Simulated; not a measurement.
# Rh3LuB, r2SCAN: a self-consistent calculation at fixed positions

Program: an electronic-structure code (development build), plane waves with its own PAW datasets. The cell matches entry 1511230 of the Crystallography Open Database, at 0.969 times its volume per atom.

## Input

Lengths are in Å, energies in eV and positions fractional. Keys for the starting density, mixing and convergence are left out.

```yaml
crystal:
  lattice:
    - [4.093593, 0.0, 0.0]
    - [0.0, 4.093593, 0.0]
    - [0.0, 0.0, 4.093593]
  atoms:
    - { symbol: Rh, position: [0.0, 0.5, 0.5] }
    - { symbol: Rh, position: [0.5, 0.0, 0.5] }
    - { symbol: Rh, position: [0.5, 0.5, 0.0] }
    - { symbol: Lu, position: [0.0, 0.0, 0.0] }
    - { symbol: B, position: [0.5, 0.5, 0.5] }
kpoints:
  mp_grid: { grid: [5, 5, 5], shift: [0.0, 0.0, 0.0] }
magnetization:
  spin_polarized: false
scf:
  occupations: { method: fermi_dirac }
  lower_state_search: "off"
hamiltonian:
  pseudopotentials: { kind: paw }
  xc: r2scan
basis:
  ecutwfc: 500
```

## Result

- Free energy: -34150.3533 eV per cell, -6830.0707 eV per atom (its zero depends on the PAW datasets)
- Energy extrapolated to zero smearing: -34150.3082 eV per cell
- Valence electrons: 79
- k-points at the start of the run: 10
- Spin: not polarised

Electrons near each atom are the smooth valence density's integral over a sphere (radii in Å: Rh 1.40, Lu 1.40, B 1.15). The spheres may overlap, only waves up to 11 Å⁻¹ are summed, and the values aren't ionic charges.

| Atom | Electrons |
|---|---|
| Rh 1 | 16.65 |
| Rh 2 | 16.65 |
| Rh 3 | 16.65 |
| Lu 4 | 23.04 |
| B 5 | 3.66 |

Long-wave Fourier components of the smooth valence density, as its integral over the cell times exp(-iG·r), in electrons:

| h k l | d, Å | Re | Im |
|---|---|---|---|
| 0 0 1 | 4.094 | 4.90 | 0.00 |
| 0 1 0 | 4.094 | 4.90 | 0.00 |
| 1 0 0 | 4.094 | 4.90 | 0.00 |
| 0 1 1 | 2.895 | 7.68 | 0.00 |
| 0 1 -1 | 2.895 | 7.68 | 0.00 |
| 1 0 1 | 2.895 | 7.68 | 0.00 |
| 1 0 -1 | 2.895 | 7.68 | 0.00 |
| 1 1 0 | 2.895 | 7.68 | 0.00 |
| 1 -1 0 | 2.895 | 7.68 | 0.00 |
| 1 1 1 | 2.363 | 38.9 | 0.00 |
| 1 1 -1 | 2.363 | 38.9 | 0.00 |
| 1 -1 1 | 2.363 | 38.9 | 0.00 |
| 1 -1 -1 | 2.363 | 38.9 | 0.00 |
| 0 0 2 | 2.047 | 34.0 | 0.00 |

This state isn't known to be the ground state.
